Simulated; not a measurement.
# Ru5IrZr6Si6, a composed functional: a self-consistent calculation at fixed positions

Program: an electronic-structure code (development build), plane waves with its own PAW datasets. The cell is a crystal's, with a point defect. It was generated, and needn't be a real material.

## Input

Lengths are in Å, energies in eV and positions fractional. Keys for the starting density, mixing and convergence are left out.

```yaml
crystal:
  lattice:
    - [3.170835, 5.626071, -0.080369]
    - [-3.509538, 5.770641, 3.654995]
    - [0.014136, -0.110122, 7.496461]
  atoms:
    - { symbol: Ru, position: [0.252695, 0.774192, 0.105253] }
    - { symbol: Ru, position: [0.255932, 0.759098, 0.630055] }
    - { symbol: Ir, position: [0.743378, 0.008412, 0.981481] }
    - { symbol: Ru, position: [0.755702, 0.001407, 0.503698] }
    - { symbol: Ru, position: [0.0077, 0.244289, 0.389854] }
    - { symbol: Ru, position: [0.981897, 0.24063, 0.884993] }
    - { symbol: Zr, position: [0.565297, 0.421448, 0.047105] }
    - { symbol: Zr, position: [0.563341, 0.427353, 0.536621] }
    - { symbol: Zr, position: [0.413906, 0.03007, 0.247632] }
    - { symbol: Zr, position: [0.431994, 0.018785, 0.746772] }
    - { symbol: Zr, position: [0.978646, 0.602765, 0.440293] }
    - { symbol: Zr, position: [0.007907, 0.529981, 0.984409] }
    - { symbol: Si, position: [0.988686, 0.006816, 0.237071] }
    - { symbol: Si, position: [0.008121, 0.9773, 0.759702] }
    - { symbol: Si, position: [0.335072, 0.321334, 0.348114] }
    - { symbol: Si, position: [0.314712, 0.344627, 0.817108] }
    - { symbol: Si, position: [0.666857, 0.651478, 0.161175] }
    - { symbol: Si, position: [0.697135, 0.684108, 0.670736] }
kpoints:
  mp_grid: { grid: [3, 3, 3], shift: [0.5, 0.5, 0.0] }
magnetization:
  spin_polarized: false
scf:
  occupations: { method: fermi_dirac, width: 0.1202 }
  lower_state_search: "off"
hamiltonian:
  pseudopotentials: { kind: paw }
  xc: { exchange: { rpw86: 0.46, slater: 0.54 }, correlation: pbe }
basis:
  ecutwfc: 420
```

## Result

- Free energy: -69261.6829 eV per cell, -3847.8713 eV per atom (its zero depends on the PAW datasets)
- Energy extrapolated to zero smearing: -69261.4598 eV per cell
- Valence electrons: 193
- k-points at the start of the run: 14
- Spin: not polarised

Electrons near each atom are the smooth valence density's integral over a sphere (radii in Å: Ru 1.40, Ir 1.40, Zr 1.40, Si 1.40). The spheres may overlap, only waves up to 11 Å⁻¹ are summed, and the values aren't ionic charges.

| Atom | Electrons |
|---|---|
| Ru 1 | 15.36 |
| Ru 2 | 15.23 |
| Ir 3 | 16.21 |
| Ru 4 | 15.48 |
| Ru 5 | 15.33 |
| Ru 6 | 15.36 |
| Zr 7 | 10.16 |
| Zr 8 | 10.10 |
| Zr 9 | 10.14 |
| Zr 10 | 10.27 |
| Zr 11 | 10.15 |
| Zr 12 | 10.31 |
| Si 13 | 3.92 |
| Si 14 | 4.09 |
| Si 15 | 4.00 |
| Si 16 | 3.84 |
| Si 17 | 3.88 |
| Si 18 | 3.86 |

Long-wave Fourier components of the smooth valence density, as its integral over the cell times exp(-iG·r), in electrons:

| h k l | d, Å | Re | Im |
|---|---|---|---|
| 0 0 1 | 6.384 | 2.39 | 1.09 |
| 0 1 1 | 6.284 | -1.16 | 1.66 |
| 0 1 0 | 5.923 | 17.3 | -4.97 |
| 1 1 0 | 5.716 | 12.7 | -0.04 |
| 1 0 0 | 5.622 | 11.7 | 1.17 |
| 1 0 -1 | 4.950 | 1.68 | 1.48 |
| 1 1 1 | 4.834 | 0.22 | 1.25 |
| 1 1 -1 | 3.849 | 3.40 | -5.45 |
| 1 2 1 | 3.752 | 3.48 | 1.88 |
| 1 -1 -1 | 3.749 | -0.53 | 5.21 |
| 0 1 2 | 3.747 | 28.0 | 0.21 |
| 1 0 1 | 3.739 | -1.41 | -2.07 |
| 0 1 -1 | 3.519 | 0.80 | -4.71 |
| 0 2 1 | 3.468 | 2.45 | 3.52 |

This state isn't known to be the ground state.
